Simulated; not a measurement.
# Cl7Ce6, r2SCAN: a self-consistent calculation at fixed positions

Program: an electronic-structure code (development build), plane waves with its own PAW datasets. The cell is a known structure type with other elements put in, then strained and with its atoms displaced. It was generated, and needn't be a real material.

## Input

Lengths are in Å, energies in eV and positions fractional. Keys for the starting density, mixing and convergence are left out.

```yaml
crystal:
  lattice:
    - [-0.036429, 3.730166, -0.01174]
    - [10.347519, -1.963868, -0.144408]
    - [-3.478199, 1.929598, -9.48186]
  atoms:
    - { symbol: Cl, position: [0.39661, 0.847263, 0.056946] }
    - { symbol: Cl, position: [0.612402, 0.162924, 0.949127] }
    - { symbol: Cl, position: [0.175289, 0.49083, 0.158977] }
    - { symbol: Cl, position: [0.824478, 0.510481, 0.840859] }
    - { symbol: Ce, position: [0.126509, 0.685536, 0.423308] }
    - { symbol: Ce, position: [0.850459, 0.312603, 0.57424] }
    - { symbol: Ce, position: [0.322578, 0.992311, 0.35999] }
    - { symbol: Ce, position: [0.683782, 0.004233, 0.634547] }
    - { symbol: Ce, position: [0.785678, 0.700229, 0.155486] }
    - { symbol: Ce, position: [0.220343, 0.299068, 0.847909] }
    - { symbol: Cl, position: [0.480733, 0.495128, 0.506025] }
    - { symbol: Cl, position: [0.054739, 0.836504, 0.733473] }
    - { symbol: Cl, position: [0.924839, 0.164943, 0.272622] }
kpoints:
  mp_grid: { grid: [5, 2, 2], shift: [0.5, 0.0, 0.0] }
magnetization:
  spin_polarized: false
scf:
  occupations: { method: fermi_dirac }
  lower_state_search: standard
hamiltonian:
  pseudopotentials: { kind: paw }
  xc: r2scan
basis:
  ecutwfc: 500
```

## Result

- Free energy: -47144.0610 eV per cell, -3626.4662 eV per atom (its zero depends on the PAW datasets)
- Energy extrapolated to zero smearing: -47143.4803 eV per cell
- Valence electrons: 121
- k-points at the start of the run: 12
- Spin: not polarised

Electrons near each atom are the smooth valence density's integral over a sphere (radii in Å: Cl 1.28, Ce 1.40). The spheres may overlap, only waves up to 11 Å⁻¹ are summed, and the values aren't ionic charges.

| Atom | Electrons |
|---|---|
| Cl 1 | 6.26 |
| Cl 2 | 6.28 |
| Cl 3 | 6.30 |
| Cl 4 | 6.28 |
| Ce 5 | 9.37 |
| Ce 6 | 9.37 |
| Ce 7 | 9.39 |
| Ce 8 | 9.37 |
| Ce 9 | 9.40 |
| Ce 10 | 9.40 |
| Cl 11 | 6.27 |
| Cl 12 | 6.22 |
| Cl 13 | 6.24 |

Long-wave Fourier components of the smooth valence density, as its integral over the cell times exp(-iG·r), in electrons:

| h k l | d, Å | Re | Im |
|---|---|---|---|
| 0 1 0 | 9.753 | 1.05 | -0.22 |
| 0 0 1 | 9.525 | -9.66 | -0.47 |
| 0 1 -1 | 8.319 | -22.2 | 0.42 |
| 0 1 1 | 5.911 | 11.2 | -0.46 |
| 0 2 -1 | 5.070 | 6.25 | -0.13 |
| 0 1 -2 | 4.973 | -14.4 | -1.23 |
| 0 2 0 | 4.877 | -1.96 | 0.74 |
| 0 0 2 | 4.763 | -0.27 | -0.14 |
| 0 2 -2 | 4.160 | -9.18 | 1.40 |
| 0 2 1 | 3.856 | -22.7 | -0.03 |
| 0 1 2 | 3.813 | 2.55 | -0.95 |
| 1 -1 1 | 3.655 | 7.00 | 0.98 |
| 1 0 0 | 3.624 | 5.79 | 0.79 |
| 1 -1 0 | 3.562 | -12.3 | -0.37 |

This state isn't known to be the ground state.
